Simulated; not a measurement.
# Rb3Pd3In2, r2SCAN: a self-consistent calculation at fixed positions

Program: an electronic-structure code (development build), plane waves with its own PAW datasets. The cell is a known structure type with other elements put in, then strained and with its atoms displaced. It was generated, and needn't be a real material.

## Input

Lengths are in Å, energies in eV and positions fractional. Keys for the starting density, mixing and convergence are left out.

```yaml
crystal:
  lattice:
    - [3.209572, 5.509714, -0.065126]
    - [-3.155975, 5.47877, -0.00049]
    - [-3.246372, 1.773428, 7.187548]
  atoms:
    - { symbol: Rb, position: [0.493948, 0.037238, 0.488014] }
    - { symbol: Rb, position: [0.047557, 0.876816, 0.252368] }
    - { symbol: Rb, position: [0.870148, 0.145365, 0.744917] }
    - { symbol: Pd, position: [0.516047, 0.52974, 0.006636] }
    - { symbol: Pd, position: [0.023933, 0.42821, 0.007812] }
    - { symbol: Pd, position: [0.483447, 0.977726, 0.986671] }
    - { symbol: In, position: [0.251242, 0.498515, 0.697655] }
    - { symbol: In, position: [0.818712, 0.459999, 0.2748] }
kpoints:
  mp_grid: { grid: [4, 4, 3], shift: [0.5, 0.5, 0.0] }
magnetization:
  spin_polarized: false
scf:
  occupations: { method: fermi_dirac, width: 0.0679 }
  lower_state_search: "off"
hamiltonian:
  pseudopotentials: { kind: paw }
  xc: r2scan
basis:
  ecutwfc: 500
```

## Result

- Free energy: -42014.7418 eV per cell, -5251.8427 eV per atom (its zero depends on the PAW datasets)
- Energy extrapolated to zero smearing: -42014.7099 eV per cell
- Valence electrons: 107
- k-points at the start of the run: 24
- Spin: not polarised

Electrons near each atom are the smooth valence density's integral over a sphere (radii in Å: Rb 1.40, Pd 1.40, In 1.40). The spheres may overlap, only waves up to 11 Å⁻¹ are summed, and the values aren't ionic charges.

| Atom | Electrons |
|---|---|
| Rb 1 | 7.46 |
| Rb 2 | 7.51 |
| Rb 3 | 7.49 |
| Pd 4 | 17.16 |
| Pd 5 | 17.18 |
| Pd 6 | 17.18 |
| In 7 | 11.43 |
| In 8 | 11.56 |

Long-wave Fourier components of the smooth valence density, as its integral over the cell times exp(-iG·r), in electrons:

| h k l | d, Å | Re | Im |
|---|---|---|---|
| 0 0 1 | 7.165 | 36.6 | -1.17 |
| 1 1 0 | 5.338 | -11.0 | -9.01 |
| 0 1 1 | 5.329 | -8.66 | 1.92 |
| 1 0 0 | 5.326 | -6.93 | -0.75 |
| 1 0 -1 | 4.965 | -22.3 | 6.74 |
| 1 1 1 | 4.869 | -24.6 | -13.6 |
| 0 1 0 | 4.862 | -19.2 | -6.44 |
| 1 1 -1 | 3.864 | 6.42 | -15.4 |
| 0 1 2 | 3.861 | 0.89 | 8.13 |
| 1 0 1 | 3.809 | 2.02 | -6.36 |
| 0 0 2 | 3.582 | 19.2 | -2.30 |
| 1 0 -2 | 3.433 | -21.4 | -2.88 |
| 1 1 2 | 3.366 | -16.9 | -13.2 |
| 0 1 -1 | 3.365 | -16.7 | -1.35 |

This state isn't known to be the ground state.
